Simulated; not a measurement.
# Pt3Se4K2, a composed functional: a self-consistent calculation at fixed positions

Program: an electronic-structure code (development build), plane waves with its own PAW datasets. The cell is a known structure type with other elements put in, then strained and with its atoms displaced. It was generated, and needn't be a real material.

## Input

Lengths are in Å, energies in eV and positions fractional. Keys for the starting density, mixing and convergence are left out.

```yaml
crystal:
  lattice:
    - [-5.496965, 0.111043, 3.348858]
    - [5.448751, -0.085849, 3.266917]
    - [-0.147391, 6.883129, 3.334698]
  atoms:
    - { symbol: Pt, position: [0.005687, 0.998922, 0.002705] }
    - { symbol: Se, position: [0.696411, 0.03418, 0.210595] }
    - { symbol: Se, position: [0.265005, 0.953508, 0.76192] }
    - { symbol: Se, position: [0.954421, 0.285042, 0.762903] }
    - { symbol: Se, position: [0.053836, 0.727059, 0.245773] }
    - { symbol: Pt, position: [0.988008, 0.484121, 0.01838] }
    - { symbol: Pt, position: [0.481165, 0.988697, 0.00094] }
    - { symbol: K, position: [0.66138, 0.669167, 0.682576] }
    - { symbol: K, position: [0.351268, 0.35061, 0.297643] }
kpoints:
  mp_grid: { grid: [2, 2, 2], shift: [0, 0, 0] }
magnetization:
  spin_polarized: false
scf:
  occupations: { method: fermi_dirac }
hamiltonian:
  pseudopotentials: { kind: paw }
  xc:
    exchange: hjs_pbesol
    correlation: pbesol
    exx: { coeff: 0.335, omega: 0.229 }
basis:
  ecutwfc: 420
```

## Result

The hybrid ran on the mesh above. Its free energy and density were then corrected to a 4×4×3 mesh, by adding the change that a PBEsol run showed between the two meshes.

- Free energy: -62134.8938 eV per cell, -6903.8771 eV per atom (its zero depends on the PAW datasets)
- Valence electrons: 136
- k-points at the start of the run: 8
- Spin: not polarised

Electrons near each atom are the smooth valence density's integral over a sphere (radii in Å: Pt 1.40, Se 1.40, K 1.40). The spheres may overlap, only waves up to 11 Å⁻¹ are summed, and the values aren't ionic charges.

| Atom | Electrons |
|---|---|
| Pt 1 | 17.30 |
| Se 2 | 15.44 |
| Se 3 | 15.25 |
| Se 4 | 15.10 |
| Se 5 | 15.24 |
| Pt 6 | 17.05 |
| Pt 7 | 17.16 |
| K 8 | 7.80 |
| K 9 | 7.80 |

Long-wave Fourier components of the smooth valence density, as its integral over the cell times exp(-iG·r), in electrons:

| h k l | d, Å | Re | Im |
|---|---|---|---|
| 0 0 1 | 6.867 | 49.5 | -2.18 |
| 1 -1 0 | 5.470 | -27.1 | -1.92 |
| 1 0 1 | 5.310 | 25.4 | 2.43 |
| 0 1 0 | 5.227 | 29.4 | 1.37 |
| 1 0 0 | 5.217 | 27.7 | -2.30 |
| 0 1 1 | 5.183 | 30.9 | -0.99 |
| 1 -1 1 | 4.355 | -21.4 | 4.06 |
| 1 -1 -1 | 4.206 | -20.3 | -1.17 |
| 1 0 2 | 3.613 | 11.8 | 2.25 |
| 0 1 -1 | 3.572 | 9.69 | -3.07 |
| 0 1 2 | 3.530 | 6.81 | -2.90 |
| 1 0 -1 | 3.526 | 7.91 | -1.34 |
| 0 0 2 | 3.433 | -17.6 | -7.02 |
| 1 1 1 | 3.308 | 44.3 | -0.36 |

This state isn't known to be the ground state.
